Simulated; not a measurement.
# PPbLi2, LDA: a self-consistent calculation at fixed positions

Program: an electronic-structure code (development build), plane waves with its own PAW datasets. The cell is a known structure type with other elements put in, at an estimated volume, with no exact symmetry. It was generated, and needn't be a real material.

## Input

Lengths are in Å, energies in eV and positions fractional. Keys for the starting density, mixing and convergence are left out.

```yaml
crystal:
  lattice:
    - [-0.08306246, 3.42127096, 3.61867142]
    - [3.37622225, 0.03025966, 3.5053493]
    - [3.3130035, 3.24473009, 0.09347841]
  atoms:
    - { symbol: P, position: [0.986007, 0.050459, 0.967034] }
    - { symbol: Pb, position: [0.487804, 0.512496, 0.522755] }
    - { symbol: Li, position: [0.24502, 0.265475, 0.256909] }
    - { symbol: Li, position: [0.723521, 0.770593, 0.770447] }
kpoints:
  mp_grid: { grid: [5, 5, 5], shift: [0.0, 0.0, 0.0] }
magnetization:
  spin_polarized: false
scf:
  occupations: { method: fermi_dirac }
  lower_state_search: "off"
hamiltonian:
  pseudopotentials: { kind: paw }
  xc: lda
basis:
  ecutwfc: 420
```

## Result

- Free energy: -12732.4570 eV per cell, -3183.1142 eV per atom (its zero depends on the PAW datasets)
- Energy extrapolated to zero smearing: -12732.4282 eV per cell
- Valence electrons: 25
- k-points at the start of the run: 63
- Spin: not polarised

Electrons near each atom are the smooth valence density's integral over a sphere (radii in Å: P 1.39, Pb 1.40, Li 1.40). The spheres may overlap, only waves up to 11 Å⁻¹ are summed, and the values aren't ionic charges.

| Atom | Electrons |
|---|---|
| P 1 | 4.11 |
| Pb 2 | 12.02 |
| Li 3 | 2.65 |
| Li 4 | 2.63 |

Long-wave Fourier components of the smooth valence density, as its integral over the cell times exp(-iG·r), in electrons:

| h k l | d, Å | Re | Im |
|---|---|---|---|
| 1 0 0 | 4.074 | -7.03 | -0.51 |
| 1 1 1 | 3.940 | -6.51 | 1.30 |
| 0 1 0 | 3.900 | -6.65 | -0.13 |
| 0 0 1 | 3.799 | -6.31 | 1.83 |
| 1 1 0 | 3.510 | 6.96 | -0.51 |
| 0 1 1 | 3.384 | 6.58 | -1.31 |
| 1 0 1 | 3.311 | 6.42 | 0.06 |
| 2 1 1 | 2.485 | 10.2 | -0.34 |
| 1 0 -1 | 2.441 | 9.72 | 1.76 |
| 1 2 1 | 2.432 | 9.64 | -2.26 |
| 1 -1 0 | 2.420 | 9.67 | 1.93 |
| 0 1 -1 | 2.339 | 9.24 | -0.09 |
| 1 1 2 | 2.317 | 8.96 | -1.99 |
| 2 1 0 | 2.147 | -3.93 | -0.40 |

This state isn't known to be the ground state.
